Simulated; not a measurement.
# F6Cs2Cu, PBE: a self-consistent calculation at fixed positions

Program: an electronic-structure code (development build), plane waves with its own PAW datasets. The cell is a slab in vacuum. It was generated, and needn't be a real material.

## Input

Lengths are in Å, energies in eV and positions fractional. Keys for the starting density, mixing and convergence are left out.

```yaml
crystal:
  lattice:
    - [6.457702, 0.0, 0.0]
    - [-3.023527, 5.583642, 0.0]
    - [0.0, 0.0, 19.86793181]
  atoms:
    - { symbol: F, position: [0.040811, 0.988676, 0.54627782] }
    - { symbol: F, position: [0.285699, 0.729567, 0.44167747] }
    - { symbol: F, position: [0.440166, 0.988888, 0.55751289] }
    - { symbol: F, position: [0.298258, 0.149231, 0.44794561] }
    - { symbol: F, position: [0.9337, 0.760871, 0.4572177] }
    - { symbol: F, position: [0.022535, 0.56012, 0.55202052] }
    - { symbol: Cs, position: [0.503095, 0.508247, 0.5721749] }
    - { symbol: Cs, position: [0.809017, 0.151917, 0.42782511] }
    - { symbol: Cu, position: [0.184042, 0.85841, 0.50911016] }
kpoints:
  mp_grid: { grid: [3, 3, 1], shift: [0.5, 0.5, 0.0] }
magnetization:
  spin_polarized: false
scf:
  occupations: { method: cold, width: 0.019 }
  lower_state_search: "off"
hamiltonian:
  pseudopotentials: { kind: paw }
  xc: pbe
efield:
  axis: 3
  dipole_correction: true
  amplitude: 0.298
basis:
  ecutwfc: 420
```

## Result

- Free energy: -22816.5955 eV per cell, -2535.1773 eV per atom (its zero depends on the PAW datasets)
- Energy extrapolated to zero smearing: -22816.5949 eV per cell
- Valence electrons: 79
- k-points at the start of the run: 5
- Spin: not polarised

Electrons near each atom are the smooth valence density's integral over a sphere (radii in Å: F 0.96, Cs 1.40, Cu 1.40). The spheres may overlap, only waves up to 11 Å⁻¹ are summed, and the values aren't ionic charges.

| Atom | Electrons |
|---|---|
| F 1 | 6.73 |
| F 2 | 6.63 |
| F 3 | 6.69 |
| F 4 | 6.61 |
| F 5 | 6.66 |
| F 6 | 6.64 |
| Cs 7 | 6.67 |
| Cs 8 | 6.67 |
| Cu 9 | 20.81 |

Long-wave Fourier components of the smooth valence density, as its integral over the cell times exp(-iG·r), in electrons:

| h k l | d, Å | Re | Im |
|---|---|---|---|
| 0 0 1 | 19.868 | -74.2 | 1.12 |
| 0 0 2 | 9.934 | 61.1 | -2.18 |
| 0 0 3 | 6.623 | -42.9 | 3.14 |
| 1 0 0 | 5.679 | 12.3 | -25.0 |
| 0 1 0 | 5.584 | 18.7 | 19.6 |
| 1 -1 0 | 5.501 | -10.7 | -24.4 |
| 1 0 1 | 5.460 | -11.2 | 22.6 |
| 1 0 -1 | 5.460 | -13.7 | 26.4 |
| 0 1 1 | 5.375 | -20.0 | -21.9 |
| 0 1 -1 | 5.375 | -16.5 | -17.0 |
| 1 -1 1 | 5.301 | 12.7 | 25.4 |
| 1 -1 -1 | 5.301 | 8.08 | 22.9 |
| 0 0 4 | 4.967 | 23.8 | -3.94 |
| 1 0 2 | 4.930 | 10.5 | -20.2 |

This state isn't known to be the ground state.
